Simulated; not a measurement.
# Ir4Ce2Li2, r2SCAN +U: a self-consistent calculation at fixed positions

Program: an electronic-structure code (development build), plane waves with its own PAW datasets. The cell is a known structure type with other elements put in, at an estimated volume. It was generated, and needn't be a real material.

## Input

Lengths are in Å, energies in eV and positions fractional. Keys for the starting density, mixing and convergence are left out.

```yaml
crystal:
  lattice:
    - [4.08691813, 0.0, 0.0]
    - [2.04345957, -8.30623691, 0.0]
    - [0.0, 0.0, -4.15955484]
  atoms:
    - { symbol: Ir, position: [0.459, 0.082, 0.75], spin: 1.0 }
    - { symbol: Ir, position: [0.541, 0.918, 0.25], spin: 1.0 }
    - { symbol: Ce, position: [0.099, 0.802, 0.75], spin: 1.0 }
    - { symbol: Ce, position: [0.901, 0.198, 0.25], spin: 1.0 }
    - { symbol: Ir, position: [0.754, 0.492, 0.75], spin: 1.0 }
    - { symbol: Ir, position: [0.246, 0.508, 0.25], spin: 1.0 }
    - { symbol: Li, position: [0.316, 0.368, 0.75], spin: 0.0 }
    - { symbol: Li, position: [0.684, 0.632, 0.25], spin: 0.0 }
kpoints:
  mp_grid: { grid: [5, 2, 4], shift: [0.0, 0.5, 0.0] }
magnetization:
  spin_polarized: true
scf:
  occupations: { method: gaussian, width: 0.071 }
hamiltonian:
  pseudopotentials: { kind: paw }
  xc: r2scan
  hubbard:
    projectors: all-electron-ortho-atomic
    sites: [{ species: Ce, l: f, u_eff: 2.1 }]
basis:
  ecutwfc: 500
```

## Result

- Free energy: -61385.0451 eV per cell, -7673.1306 eV per atom (its zero depends on the PAW datasets)
- Energy extrapolated to zero smearing: -61385.0351 eV per cell
- Valence electrons: 98
- k-points at the start of the run: 15
- Spin: collinear
- Total spin moment of the cell: about 0.5 μB

Electrons near each atom are the smooth valence density's integral over a sphere (radii in Å: Ir 1.40, Ce 1.40, Li 1.40). The spheres may overlap, only waves up to 11 Å⁻¹ are summed, and the values aren't ionic charges. The spin moments are the program's own, from other spheres that don't overlap.

| Atom | Electrons | Spin moment, μB |
|---|---|---|
| Ir 1 | 16.22 | -0.42 |
| Ir 2 | 16.22 | -0.42 |
| Ce 3 | 9.34 | 0.90 |
| Ce 4 | 9.34 | 0.90 |
| Ir 5 | 15.99 | -0.10 |
| Ir 6 | 15.99 | -0.10 |
| Li 7 | 4.09 | -0.01 |
| Li 8 | 4.09 | -0.01 |

Long-wave Fourier components of the smooth valence density, as its integral over the cell times exp(-iG·r), in electrons:

| h k l | d, Å | Re | Im |
|---|---|---|---|
| 0 1 0 | 8.306 | -1.22 | 0.00 |
| 0 2 0 | 4.153 | 27.1 | 0.00 |
| 1 0 0 | 3.969 | -14.4 | 0.00 |
| 1 1 0 | 3.969 | -14.4 | 0.00 |
| 0 1 1 | 3.719 | 4.46 | 0.00 |
| 0 1 -1 | 3.719 | -4.46 | 0.00 |
| 1 -1 0 | 3.288 | -16.5 | 0.00 |
| 1 2 0 | 3.288 | -16.5 | 0.00 |
| 0 2 1 | 2.939 | 5.73 | 0.00 |
| 0 2 -1 | 2.939 | -5.73 | 0.00 |
| 1 0 1 | 2.871 | -5.95 | 0.00 |
| 1 0 -1 | 2.871 | 5.95 | 0.00 |
| 1 1 1 | 2.871 | 5.95 | 0.00 |
| 1 1 -1 | 2.871 | -5.95 | 0.00 |

This state isn't known to be the ground state. An open f shell has many self-consistent states, and a run often ends in a higher one.
